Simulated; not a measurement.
# Cs2Tm2Cd2Tl6, r2SCAN: a self-consistent calculation at fixed positions

Program: an electronic-structure code (development build), plane waves with its own PAW datasets. The cell is a known structure type with other elements put in, then strained and with its atoms displaced. It was generated, and needn't be a real material.

## Input

Lengths are in Å, energies in eV and positions fractional. Keys for the starting density, mixing and convergence are left out.

```yaml
crystal:
  lattice:
    - [4.306531, 0.025958, -0.012048]
    - [2.104273, -8.098968, -0.110437]
    - [0.031615, -0.145175, -11.073183]
  atoms:
    - { symbol: Cs, position: [0.223588, 0.504696, 0.243838] }
    - { symbol: Cs, position: [0.733621, 0.499181, 0.752088] }
    - { symbol: Tm, position: [0.011424, 0.997243, 0.505363] }
    - { symbol: Tm, position: [0.995464, 0.999786, 0.992338] }
    - { symbol: Cd, position: [0.467587, 0.074479, 0.754016] }
    - { symbol: Cd, position: [0.552832, 0.924622, 0.234035] }
    - { symbol: Tl, position: [0.364979, 0.238716, 0.549279] }
    - { symbol: Tl, position: [0.612188, 0.772945, 0.029022] }
    - { symbol: Tl, position: [0.617948, 0.758173, 0.462147] }
    - { symbol: Tl, position: [0.37712, 0.255422, 0.952848] }
    - { symbol: Tl, position: [0.078317, 0.864675, 0.766474] }
    - { symbol: Tl, position: [0.99599, 0.132255, 0.247767] }
kpoints:
  mp_grid: { grid: [4, 3, 2], shift: [0.0, 0.0, 0.5] }
magnetization:
  spin_polarized: false
scf:
  occupations: { method: fermi_dirac }
  lower_state_search: standard
hamiltonian:
  pseudopotentials: { kind: paw }
  xc: r2scan
basis:
  ecutwfc: 500
```

## Result

- Free energy: -122501.7884 eV per cell, -10208.4824 eV per atom (its zero depends on the PAW datasets)
- Energy extrapolated to zero smearing: -122501.4340 eV per cell
- Valence electrons: 182
- k-points at the start of the run: 12
- Spin: not polarised

Electrons near each atom are the smooth valence density's integral over a sphere (radii in Å: Cs 1.40, Tm 1.40, Cd 1.40, Tl 1.40). The spheres may overlap, only waves up to 11 Å⁻¹ are summed, and the values aren't ionic charges.

| Atom | Electrons |
|---|---|
| Cs 1 | 6.71 |
| Cs 2 | 6.71 |
| Tm 3 | 20.97 |
| Tm 4 | 21.06 |
| Cd 5 | 18.97 |
| Cd 6 | 18.94 |
| Tl 7 | 11.41 |
| Tl 8 | 11.44 |
| Tl 9 | 11.36 |
| Tl 10 | 11.39 |
| Tl 11 | 11.47 |
| Tl 12 | 11.44 |

Long-wave Fourier components of the smooth valence density, as its integral over the cell times exp(-iG·r), in electrons:

| h k l | d, Å | Re | Im |
|---|---|---|---|
| 0 0 1 | 11.070 | 4.47 | 4.07 |
| 0 1 0 | 8.109 | 79.9 | 0.74 |
| 0 1 1 | 6.625 | 13.7 | 2.35 |
| 0 1 -1 | 6.462 | -8.82 | -0.28 |
| 0 0 2 | 5.535 | 8.79 | 0.37 |
| 0 1 2 | 4.628 | 7.50 | 0.90 |
| 0 1 -2 | 4.517 | 9.29 | 3.06 |
| 1 0 0 | 4.175 | -2.88 | -4.06 |
| 1 1 0 | 4.149 | -6.58 | -2.07 |
| 0 2 0 | 4.055 | 26.9 | 3.37 |
| 1 0 -1 | 3.907 | -11.4 | 4.25 |
| 1 0 1 | 3.905 | 8.11 | -0.34 |
| 1 1 1 | 3.901 | -13.0 | 6.99 |
| 1 1 -1 | 3.870 | 12.2 | -0.60 |

This state isn't known to be the ground state.
